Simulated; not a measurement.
# Ag4Si4Eu2, r2SCAN: a self-consistent calculation at fixed positions

Program: an electronic-structure code (development build), plane waves with its own PAW datasets. The cell matches entry 1509795 of the Crystallography Open Database, at 1.009 times its volume per atom.

## Input

Lengths are in Å, energies in eV and positions fractional. Keys for the starting density, mixing and convergence are left out.

```yaml
crystal:
  lattice:
    - [-2.16068368, 2.16068368, 5.2600538]
    - [2.16068368, -2.16068368, 5.2600538]
    - [4.32136737, 4.32136737, -10.52010761]
  atoms:
    - { symbol: Ag, position: [0.75, 0.25, 0.25] }
    - { symbol: Ag, position: [0.75, 0.25, 0.75] }
    - { symbol: Ag, position: [0.25, 0.75, 0.25] }
    - { symbol: Ag, position: [0.25, 0.75, 0.75] }
    - { symbol: Si, position: [0.378, 0.378, 0.0] }
    - { symbol: Si, position: [0.378, 0.378, 0.5] }
    - { symbol: Si, position: [0.622, 0.622, 0.0] }
    - { symbol: Si, position: [0.622, 0.622, 0.5] }
    - { symbol: Eu, position: [0.0, 0.0, 0.0] }
    - { symbol: Eu, position: [0.0, 0.0, 0.5] }
kpoints:
  mp_grid: { grid: [5, 5, 3], shift: [0.5, 0.5, 0.0] }
magnetization:
  spin_polarized: true
scf:
  occupations: { method: fermi_dirac }
hamiltonian:
  pseudopotentials: { kind: paw }
  xc: r2scan
basis:
  ecutwfc: 500
```

## Result

- Free energy: -50535.8096 eV per cell, -5053.5810 eV per atom (its zero depends on the PAW datasets)
- Energy extrapolated to zero smearing: -50535.6988 eV per cell
- Valence electrons: 126
- k-points at the start of the run: 38 (the crystal's symmetry wasn't imposed)
- Spin: collinear
- Total spin moment of the cell: about 0.0 μB

Electrons near each atom are the smooth valence density's integral over a sphere (radii in Å: Ag 1.40, Si 1.40, Eu 1.40). The spheres may overlap, only waves up to 11 Å⁻¹ are summed, and the values aren't ionic charges. The spin moments are the program's own, from other spheres that don't overlap.

| Atom | Electrons | Spin moment, μB |
|---|---|---|
| Ag 1 | 18.31 | 0.00 |
| Ag 2 | 18.31 | 0.00 |
| Ag 3 | 18.31 | 0.00 |
| Ag 4 | 18.31 | 0.00 |
| Si 5 | 3.39 | -0.01 |
| Si 6 | 3.39 | 0.01 |
| Si 7 | 3.39 | -0.01 |
| Si 8 | 3.39 | 0.01 |
| Eu 9 | 14.76 | -6.75 |
| Eu 10 | 14.76 | 6.75 |

Long-wave Fourier components of the smooth valence density, as the integral over the cell of the density times exp(-iG·r), in electrons:

| h k l | d, Å | Re | Im |
|---|---|---|---|
| 1 1 -2 | 5.260 | -38.0 | 0.00 |
| 1 0 -2 | 3.997 | 18.2 | 0.00 |
| 0 1 -2 | 3.997 | 18.2 | 0.00 |
| 1 0 0 | 3.997 | 18.2 | 0.00 |
| 0 1 0 | 3.997 | 18.2 | 0.00 |
| 0 0 2 | 3.056 | -27.1 | 0.00 |
| 1 -1 0 | 3.056 | -27.1 | 0.00 |
| 2 1 -4 | 2.723 | 19.7 | 0.00 |
| 1 2 -4 | 2.723 | 19.7 | 0.00 |
| 2 1 -2 | 2.723 | 19.7 | 0.00 |
| 1 2 -2 | 2.723 | 19.7 | 0.00 |
| 1 1 -4 | 2.642 | 62.8 | 0.00 |
| 1 1 0 | 2.642 | 62.8 | 0.00 |
| 2 0 -2 | 2.642 | 62.8 | 0.00 |

This state isn't known to be the ground state.
